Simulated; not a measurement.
# O6Sr4Cu2, a composed functional: a self-consistent calculation at fixed positions

Program: an electronic-structure code (development build), plane waves with its own PAW datasets. The cell matches entry 1530992 of the Crystallography Open Database, at 1.023 times its volume per atom.

## Input

Lengths are in Å, energies in eV and positions fractional. Keys for the starting density, mixing and convergence are left out.

```yaml
crystal:
  lattice:
    - [-6.40678813, 1.97292779, 1.76499927]
    - [6.40678813, -1.97292779, 1.76499927]
    - [12.81357626, 3.94585558, -3.52999853]
  atoms:
    - { symbol: O, position: [0.0, 0.0, 0.0] }
    - { symbol: O, position: [0.0, 0.0, 0.5] }
    - { symbol: Sr, position: [0.5, 0.3521, 0.42605] }
    - { symbol: Sr, position: [0.5, 0.3521, 0.92605] }
    - { symbol: Sr, position: [0.5, 0.6479, 0.07395] }
    - { symbol: Sr, position: [0.5, 0.6479, 0.57395] }
    - { symbol: Cu, position: [0.5, 0.0, 0.25], spin: 1.0 }
    - { symbol: Cu, position: [0.5, 0.0, 0.75], spin: 1.0 }
    - { symbol: O, position: [0.5, 0.1547, 0.32735] }
    - { symbol: O, position: [0.5, 0.1547, 0.82735] }
    - { symbol: O, position: [0.5, 0.8453, 0.17265] }
    - { symbol: O, position: [0.5, 0.8453, 0.67265] }
kpoints:
  mp_grid: { grid: [7, 5, 3], shift: [0.0, 0.5, 0.5] }
magnetization:
  spin_polarized: true
scf:
  occupations: { method: fermi_dirac, width: 0.0532 }
hamiltonian:
  pseudopotentials: { kind: paw }
  xc: { exchange: r2scan, correlation: pbe }
basis:
  ecutwfc: 500
```

## Result

- Free energy: -30904.0170 eV per cell, -2575.3347 eV per atom (its zero depends on the PAW datasets)
- Energy extrapolated to zero smearing: -30904.0170 eV per cell
- Valence electrons: 114
- k-points at the start of the run: 53 (the crystal's symmetry wasn't imposed)
- Spin: collinear
- Total spin moment of the cell: about 0.0 μB

Electrons near each atom are the smooth valence density's integral over a sphere (radii in Å: O 0.95, Sr 1.40, Cu 1.40). The spheres may overlap, only waves up to 11 Å⁻¹ are summed, and the values aren't ionic charges. The spin moments are the program's own, from other spheres that don't overlap.

| Atom | Electrons | Spin moment, μB |
|---|---|---|
| O 1 | 5.72 | 0.00 |
| O 2 | 5.72 | 0.00 |
| Sr 3 | 8.10 | 0.00 |
| Sr 4 | 8.10 | 0.00 |
| Sr 5 | 8.10 | 0.00 |
| Sr 6 | 8.10 | 0.00 |
| Cu 7 | 18.94 | -0.50 |
| Cu 8 | 18.94 | 0.50 |
| O 9 | 5.68 | -0.07 |
| O 10 | 5.68 | 0.07 |
| O 11 | 5.68 | -0.07 |
| O 12 | 5.68 | 0.07 |

Long-wave Fourier components of the smooth valence density, as its integral over the cell times exp(-iG·r), in electrons:

| h k l | d, Å | Re | Im |
|---|---|---|---|
| 1 -1 -2 | 6.407 | 29.2 | 0.00 |
| 1 -1 0 | 3.771 | -18.7 | 0.00 |
| 0 0 2 | 3.771 | -18.7 | 0.00 |
| 0 1 0 | 3.403 | 38.6 | 0.00 |
| 1 0 -2 | 3.403 | 38.6 | 0.00 |
| 2 -2 -4 | 3.203 | 8.05 | 0.00 |
| 2 -2 -2 | 2.898 | -18.7 | 0.00 |
| 1 -1 -4 | 2.898 | -18.7 | 0.00 |
| 1 -2 -2 | 2.721 | 34.9 | 0.00 |
| 2 -1 -4 | 2.721 | 34.9 | 0.00 |
| 1 0 0 | 2.631 | -51.2 | 0.00 |
| 0 1 -2 | 2.631 | -51.2 | 0.00 |
| 0 1 2 | 2.434 | -8.63 | 0.00 |
| 2 -1 -2 | 2.434 | -8.63 | 0.00 |

This state isn't known to be the ground state.
